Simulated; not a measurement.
# Se2TbK, PBE: a self-consistent calculation at fixed positions

Program: an electronic-structure code (development build), plane waves with its own PAW datasets. The cell is a known structure type with other elements put in, then strained and with its atoms displaced. It was generated, and needn't be a real material.

## Input

Lengths are in Å, energies in eV and positions fractional. Keys for the starting density, mixing and convergence are left out.

```yaml
crystal:
  lattice:
    - [2.112129, 3.663022, -0.018446]
    - [-1.954979, 3.572291, 0.027423]
    - [-0.138008, -2.402096, 7.953372]
  atoms:
    - { symbol: Se, position: [0.255692, 0.24362, 0.678649] }
    - { symbol: Se, position: [0.770754, 0.786903, 0.28634] }
    - { symbol: Tb, position: [0.501148, 0.49861, 0.504171] }
    - { symbol: K, position: [0.985894, 0.016247, 0.006632] }
kpoints:
  mp_grid: { grid: [5, 5, 3], shift: [0.0, 0.0, 0.0] }
magnetization:
  spin_polarized: true
scf:
  occupations: { method: fermi_dirac, width: 0.0122 }
hamiltonian:
  pseudopotentials: { kind: paw }
  xc: pbe
basis:
  ecutwfc: 420
```

## Result

- Free energy: -22426.3301 eV per cell, -5606.5825 eV per atom (its zero depends on the PAW datasets)
- Energy extrapolated to zero smearing: -22426.3301 eV per cell
- Valence electrons: 60
- k-points at the start of the run: 38
- Spin: collinear
- Total spin moment of the cell: about 6.0 μB

Electrons near each atom are the smooth valence density's integral over a sphere (radii in Å: Se 1.40, Tb 1.40, K 1.40). The spheres may overlap, only waves up to 11 Å⁻¹ are summed, and the values aren't ionic charges. The spin moments are the program's own, from other spheres that don't overlap.

| Atom | Electrons | Spin moment, μB |
|---|---|---|
| Se 1 | 15.20 | 0.01 |
| Se 2 | 15.09 | 0.03 |
| Tb 3 | 16.75 | 5.83 |
| K 4 | 7.84 | 0.00 |

Long-wave Fourier components of the smooth valence density, as the integral over the cell of the density times exp(-iG·r), in electrons:

| h k l | d, Å | Re | Im |
|---|---|---|---|
| 0 0 1 | 7.955 | -19.3 | -1.04 |
| 0 0 2 | 3.977 | 0.39 | -5.60 |
| 1 1 -1 | 3.572 | -3.52 | -1.28 |
| 1 0 0 | 3.561 | -6.02 | 0.50 |
| 1 0 -1 | 3.474 | -4.12 | 5.40 |
| 1 1 0 | 3.463 | -4.73 | 4.15 |
| 0 1 0 | 3.451 | -3.79 | -1.01 |
| 0 1 -1 | 3.320 | -4.48 | 4.78 |
| 1 1 -2 | 3.087 | 35.0 | -6.67 |
| 1 0 1 | 3.065 | 37.4 | 0.42 |
| 0 1 1 | 3.031 | 36.3 | -0.64 |
| 1 0 -2 | 2.905 | 5.64 | -3.45 |
| 1 1 1 | 2.886 | 4.29 | -0.75 |
| 0 1 -2 | 2.784 | 4.02 | -4.09 |

This state isn't known to be the ground state. An open f shell has many self-consistent states, and a run often ends in a higher one.
